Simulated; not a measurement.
# Na4Mg2Sn2B, a composed functional: a self-consistent calculation at fixed positions

Program: an electronic-structure code (development build), plane waves with its own PAW datasets. The cell is a crystal's, with a point defect. It was generated, and needn't be a real material.

## Input

Lengths are in Å, energies in eV and positions fractional. Keys for the starting density, mixing and convergence are left out.

```yaml
crystal:
  lattice:
    - [4.958372, 0.007136, -0.070614]
    - [-2.473006, 4.302249, 0.065531]
    - [-0.141197, 0.069783, 10.235278]
  atoms:
    - { symbol: Na, position: [0.333744, 0.662675, 0.590948] }
    - { symbol: Na, position: [0.674797, 0.33746, 0.076603] }
    - { symbol: Na, position: [0.339726, 0.656768, 0.921242] }
    - { symbol: Na, position: [0.61561, 0.302801, 0.415827] }
    - { symbol: Mg, position: [0.987353, 0.991691, 0.255818] }
    - { symbol: Mg, position: [0.978486, 0.021886, 0.756349] }
    - { symbol: Sn, position: [0.2927, 0.641413, 0.23977] }
    - { symbol: Sn, position: [0.683272, 0.35326, 0.745203] }
    - { symbol: B, position: [0.026577, 0.97369, 0.50953] }
kpoints:
  mp_grid: { grid: [3, 3, 1], shift: [0, 0, 0] }
magnetization:
  spin_polarized: false
scf:
  occupations: { method: fermi_dirac, width: 0.0324 }
hamiltonian:
  pseudopotentials: { kind: paw }
  xc:
    exchange: pbe
    correlation: pbe
    exx: { coeff: 0.269, omega: 0.192 }
basis:
  ecutwfc: 420
```

## Result

The hybrid ran on the mesh above. Its free energy and density were then corrected to a 4×4×2 mesh, by adding the change that a PBE run showed between the two meshes.

- Free energy: -22005.6593 eV per cell, -2445.0733 eV per atom (its zero depends on the PAW datasets)
- Valence electrons: 87
- k-points at the start of the run: 5
- Spin: not polarised

Electrons near each atom are the smooth valence density's integral over a sphere (radii in Å: Na 1.40, Mg 1.40, Sn 1.40, B 1.15). The spheres may overlap, only waves up to 11 Å⁻¹ are summed, and the values aren't ionic charges.

| Atom | Electrons |
|---|---|
| Na 1 | 8.30 |
| Na 2 | 8.28 |
| Na 3 | 8.27 |
| Na 4 | 8.29 |
| Mg 5 | 8.94 |
| Mg 6 | 8.96 |
| Sn 7 | 12.28 |
| Sn 8 | 12.28 |
| B 9 | 2.13 |

Long-wave Fourier components of the smooth valence density, as its integral over the cell times exp(-iG·r), in electrons:

| h k l | d, Å | Re | Im |
|---|---|---|---|
| 0 0 1 | 10.232 | -1.83 | 0.58 |
| 0 0 2 | 5.116 | -21.8 | -1.29 |
| 0 1 0 | 4.306 | -9.21 | -1.42 |
| 1 0 0 | 4.302 | -5.65 | -0.32 |
| 1 -1 0 | 4.290 | -6.69 | 1.19 |
| 1 -1 -1 | 4.001 | -4.90 | 1.56 |
| 1 0 -1 | 3.990 | 6.97 | 1.82 |
| 0 1 1 | 3.988 | 0.84 | 0.22 |
| 0 1 -1 | 3.949 | -8.37 | 1.65 |
| 1 0 1 | 3.941 | -7.83 | -0.01 |
| 1 -1 1 | 3.913 | -0.64 | 2.88 |
| 0 0 3 | 3.410 | 0.07 | 0.09 |
| 1 -1 -2 | 3.339 | -11.2 | -5.74 |
| 1 0 -2 | 3.321 | -14.8 | -0.96 |

This state isn't known to be the ground state.
